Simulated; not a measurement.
# N4Be4Ca2, a composed functional: a self-consistent calculation at fixed positions

Program: an electronic-structure code (development build), plane waves with its own PAW datasets. The cell is a slab in vacuum. It was generated, and needn't be a real material.

## Input

Lengths are in Å, energies in eV and positions fractional. Keys for the starting density, mixing and convergence are left out.

```yaml
crystal:
  lattice:
    - [5.130164, 0.0, 0.0]
    - [2.252169, 4.718316, 0.0]
    - [0.0, 0.0, 20.33503951]
  atoms:
    - { symbol: "N", position: [0.522609, 0.916535, 0.53678198] }
    - { symbol: "N", position: [0.578759, 0.264324, 0.43252448] }
    - { symbol: "N", position: [0.013765, 0.711401, 0.45970532] }
    - { symbol: "N", position: [0.970011, 0.346315, 0.56984408] }
    - { symbol: Be, position: [0.317769, 0.558172, 0.41799771] }
    - { symbol: Be, position: [0.857823, 0.632838, 0.52698299] }
    - { symbol: Be, position: [0.243913, 0.034904, 0.58200229] }
    - { symbol: Be, position: [0.711071, 0.965786, 0.47464457] }
    - { symbol: Ca, position: [0.144772, 0.150911, 0.44455328] }
    - { symbol: Ca, position: [0.416533, 0.465307, 0.55511386] }
kpoints:
  mp_grid: { grid: [4, 4, 1], shift: [0.0, 0.5, 0.0] }
magnetization:
  spin_polarized: false
scf:
  occupations: { method: methfessel_paxton, width: 0.0349 }
  lower_state_search: "off"
hamiltonian:
  pseudopotentials: { kind: paw }
  xc:
    exchange: { pbe: { weight: 1.0, kappa: 0.821, mu: 0.1705 } }
    correlation: pbesol
efield:
  axis: 3
  dipole_correction: true
basis:
  ecutwfc: 420
```

## Result

- Free energy: -5514.6657 eV per cell, -551.4666 eV per atom (its zero depends on the PAW datasets)
- Energy extrapolated to zero smearing: -5514.6657 eV per cell
- Valence electrons: 48
- k-points at the start of the run: 8
- Spin: not polarised

Electrons near each atom are the smooth valence density's integral over a sphere (radii in Å: N 1.02, Be 1.31, Ca 1.40). The spheres may overlap, only waves up to 11 Å⁻¹ are summed, and the values aren't ionic charges.

| Atom | Electrons |
|---|---|
| N 1 | 5.00 |
| N 2 | 4.88 |
| N 3 | 5.01 |
| N 4 | 4.85 |
| Be 5 | 3.04 |
| Be 6 | 3.52 |
| Be 7 | 2.98 |
| Be 8 | 3.92 |
| Ca 9 | 8.50 |
| Ca 10 | 8.49 |

Long-wave Fourier components of the smooth valence density, as its integral over the cell times exp(-iG·r), in electrons:

| h k l | d, Å | Re | Im |
|---|---|---|---|
| 0 0 1 | 20.335 | -44.4 | -0.04 |
| 0 0 2 | 10.168 | 34.7 | 0.10 |
| 0 0 3 | 6.778 | -21.4 | -0.18 |
| 0 0 4 | 5.084 | 7.60 | 0.26 |
| 0 1 0 | 4.718 | -2.83 | -8.34 |
| 1 0 0 | 4.630 | -1.30 | -6.09 |
| 0 1 1 | 4.596 | 1.41 | 4.23 |
| 0 1 -1 | 4.596 | 3.41 | 10.2 |
| 1 0 1 | 4.514 | 0.88 | 3.82 |
| 1 0 -1 | 4.514 | 1.61 | 7.42 |
| 1 1 0 | 4.380 | -2.01 | 1.02 |
| 1 1 1 | 4.282 | 3.92 | -1.76 |
| 1 1 -1 | 4.282 | 0.25 | -0.41 |
| 0 1 2 | 4.280 | 0.58 | 1.26 |

This state isn't known to be the ground state.
